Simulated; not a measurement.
# WCu2S4F6CdPt, a composed functional: a self-consistent calculation at fixed positions

Program: an electronic-structure code (development build), plane waves with its own PAW datasets. The cell is a stack of two films. It was generated, and needn't be a real material.

## Input

Lengths are in Å, energies in eV and positions fractional. Keys for the starting density, mixing and convergence are left out.

```yaml
crystal:
  lattice:
    - [5.243418, -0.01628, 0.081719]
    - [0.017177, -5.497365, 0.030623]
    - [0.142679, -0.050674, 9.359298]
  atoms:
    - { symbol: W, position: [0.971861, 0.823674, 0.088399], spin: 1.0 }
    - { symbol: Cu, position: [0.484268, 0.845994, 0.062245], spin: 1.0 }
    - { symbol: Cu, position: [0.015869, 0.34541, 0.063823], spin: 1.0 }
    - { symbol: S, position: [0.701606, 0.582885, 0.479651], spin: 0.0 }
    - { symbol: S, position: [0.233007, 0.584681, 0.206632], spin: 0.0 }
    - { symbol: S, position: [0.236773, 0.12807, 0.488682], spin: 0.0 }
    - { symbol: S, position: [0.766709, 0.073461, 0.208489], spin: 0.0 }
    - { symbol: F, position: [0.817503, 0.937436, 0.79442], spin: 0.0 }
    - { symbol: F, position: [0.298724, 0.833197, 0.904602], spin: 0.0 }
    - { symbol: F, position: [0.301404, 0.101719, 0.651326], spin: 0.0 }
    - { symbol: F, position: [0.180398, 0.274552, 0.89719], spin: 0.0 }
    - { symbol: F, position: [0.632184, 0.36983, 0.768082], spin: 0.0 }
    - { symbol: F, position: [0.141694, 0.559155, 0.614555], spin: 0.0 }
    - { symbol: Cd, position: [0.947168, 0.606372, 0.848322], spin: 0.0 }
    - { symbol: Pt, position: [0.465083, 0.115538, 0.842877], spin: 0.0 }
kpoints:
  mp_grid: { grid: [4, 4, 2], shift: [0.0, 0.5, 0.0] }
magnetization:
  spin_polarized: true
scf:
  occupations: { method: methfessel_paxton, width: 0.125 }
hamiltonian:
  pseudopotentials: { kind: paw }
  xc:
    exchange: { pbe: { weight: 1.0, kappa: 0.746, mu: 0.1685 } }
    correlation: pbe
basis:
  ecutwfc: 420
```

## Result

- Free energy: -52537.1491 eV per cell, -3502.4766 eV per atom (its zero depends on the PAW datasets)
- Energy extrapolated to zero smearing: -52537.1470 eV per cell
- Valence electrons: 156
- k-points at the start of the run: 16
- Spin: collinear
- Total spin moment of the cell: about -2.6 μB

Electrons near each atom are the smooth valence density's integral over a sphere (radii in Å: W 1.40, Cu 1.40, S 1.32, F 0.96, Cd 1.40, Pt 1.40). The spheres may overlap, only waves up to 11 Å⁻¹ are summed, and the values aren't ionic charges. The spin moments are the program's own, from other spheres that don't overlap.

| Atom | Electrons | Spin moment, μB |
|---|---|---|
| W 1 | 12.89 | 0.21 |
| Cu 2 | 19.17 | 0.02 |
| Cu 3 | 19.16 | 0.03 |
| S 4 | 4.69 | -1.40 |
| S 5 | 5.47 | -0.03 |
| S 6 | 5.69 | -0.25 |
| S 7 | 5.61 | -0.01 |
| F 8 | 6.70 | 0.01 |
| F 9 | 6.87 | 0.01 |
| F 10 | 6.87 | -0.07 |
| F 11 | 6.91 | 0.01 |
| F 12 | 6.83 | -0.01 |
| F 13 | 6.57 | -0.21 |
| Cd 14 | 19.00 | 0.01 |
| Pt 15 | 18.18 | -0.02 |

Long-wave Fourier components of the smooth valence density, as its integral over the cell times exp(-iG·r), in electrons:

| h k l | d, Å | Re | Im |
|---|---|---|---|
| 0 0 1 | 9.355 | 61.6 | 28.2 |
| 0 1 0 | 5.497 | 4.81 | 5.62 |
| 1 0 0 | 5.242 | 13.7 | -11.4 |
| 0 1 1 | 4.762 | 16.7 | 8.46 |
| 0 1 -1 | 4.717 | -1.48 | 11.1 |
| 0 0 2 | 4.678 | 9.60 | -2.86 |
| 1 0 1 | 4.634 | 12.8 | -5.24 |
| 1 0 -1 | 4.514 | 7.11 | 5.08 |
| 1 1 0 | 3.805 | -42.8 | -3.28 |
| 1 -1 0 | 3.782 | -26.8 | -5.25 |
| 0 1 2 | 3.582 | 4.54 | 5.32 |
| 1 1 1 | 3.562 | -33.9 | -26.7 |
| 1 0 2 | 3.545 | -1.49 | -20.2 |
| 0 1 -2 | 3.544 | -6.03 | 8.10 |

This state isn't known to be the ground state.
